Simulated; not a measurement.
# ZrP4O6Br, PBE: a self-consistent calculation at fixed positions

Program: an electronic-structure code (development build), plane waves with its own PAW datasets. The cell is a known structure type with other elements put in, then strained and with its atoms displaced. It was generated, and needn't be a real material.

## Input

Lengths are in Å, energies in eV and positions fractional. Keys for the starting density, mixing and convergence are left out.

```yaml
crystal:
  lattice:
    - [5.078135, -0.09285, -0.008207]
    - [-2.619478, 4.375836, 0.015958]
    - [-0.013979, 0.023318, 8.338869]
  atoms:
    - { symbol: Zr, position: [0.995311, 0.999569, 0.49792] }
    - { symbol: P, position: [0.341353, 0.668192, 0.209924] }
    - { symbol: P, position: [0.684286, 0.34279, 0.201505] }
    - { symbol: P, position: [0.338477, 0.671131, 0.794354] }
    - { symbol: P, position: [0.686086, 0.34641, 0.796794] }
    - { symbol: O, position: [0.500574, 0.997729, 0.315986] }
    - { symbol: O, position: [0.503584, 0.505111, 0.313938] }
    - { symbol: O, position: [0.000162, 0.501981, 0.319232] }
    - { symbol: O, position: [0.992428, 0.494277, 0.680499] }
    - { symbol: O, position: [0.501988, 0.493368, 0.68466] }
    - { symbol: O, position: [0.499756, 0.990557, 0.685666] }
    - { symbol: Br, position: [0.996797, 0.995689, 0.996828] }
kpoints:
  mp_grid: { grid: [4, 4, 2], shift: [0.5, 0.0, 0.5] }
magnetization:
  spin_polarized: false
scf:
  occupations: { method: methfessel_paxton, width: 0.1426 }
  lower_state_search: "off"
hamiltonian:
  pseudopotentials: { kind: paw }
  xc: pbe
basis:
  ecutwfc: 420
```

## Result

- Free energy: -13391.1543 eV per cell, -1115.9295 eV per atom (its zero depends on the PAW datasets)
- Energy extrapolated to zero smearing: -13391.1502 eV per cell
- Valence electrons: 75
- k-points at the start of the run: 16
- Spin: not polarised

Electrons near each atom are the smooth valence density's integral over a sphere (radii in Å: Zr 1.40, P 1.39, O 0.95, Br 1.40). The spheres may overlap, only waves up to 11 Å⁻¹ are summed, and the values aren't ionic charges.

| Atom | Electrons |
|---|---|
| Zr 1 | 9.75 |
| P 2 | 6.27 |
| P 3 | 5.82 |
| P 4 | 5.99 |
| P 5 | 6.04 |
| O 6 | 5.83 |
| O 7 | 5.81 |
| O 8 | 5.86 |
| O 9 | 5.86 |
| O 10 | 5.78 |
| O 11 | 5.84 |
| Br 12 | 6.02 |

Long-wave Fourier components of the smooth valence density, as its integral over the cell times exp(-iG·r), in electrons:

| h k l | d, Å | Re | Im |
|---|---|---|---|
| 0 0 1 | 8.339 | -13.5 | -0.03 |
| 1 -1 0 | 4.450 | -3.39 | 0.45 |
| 0 1 0 | 4.327 | -3.50 | 0.64 |
| 1 0 0 | 4.309 | -2.89 | 1.17 |
| 0 0 2 | 4.169 | -16.9 | 0.45 |
| 1 -1 -1 | 3.935 | -0.90 | -0.22 |
| 1 -1 1 | 3.917 | -0.47 | -0.42 |
| 0 1 1 | 3.849 | -0.43 | -0.03 |
| 0 1 -1 | 3.832 | -1.08 | -0.05 |
| 1 0 1 | 3.829 | -1.17 | -0.06 |
| 1 0 -1 | 3.828 | -0.83 | -0.12 |
| 1 -1 -2 | 3.051 | 17.3 | -0.22 |
| 1 -1 2 | 3.034 | 16.9 | 0.04 |
| 0 1 2 | 3.011 | 16.7 | 0.12 |

This state isn't known to be the ground state.
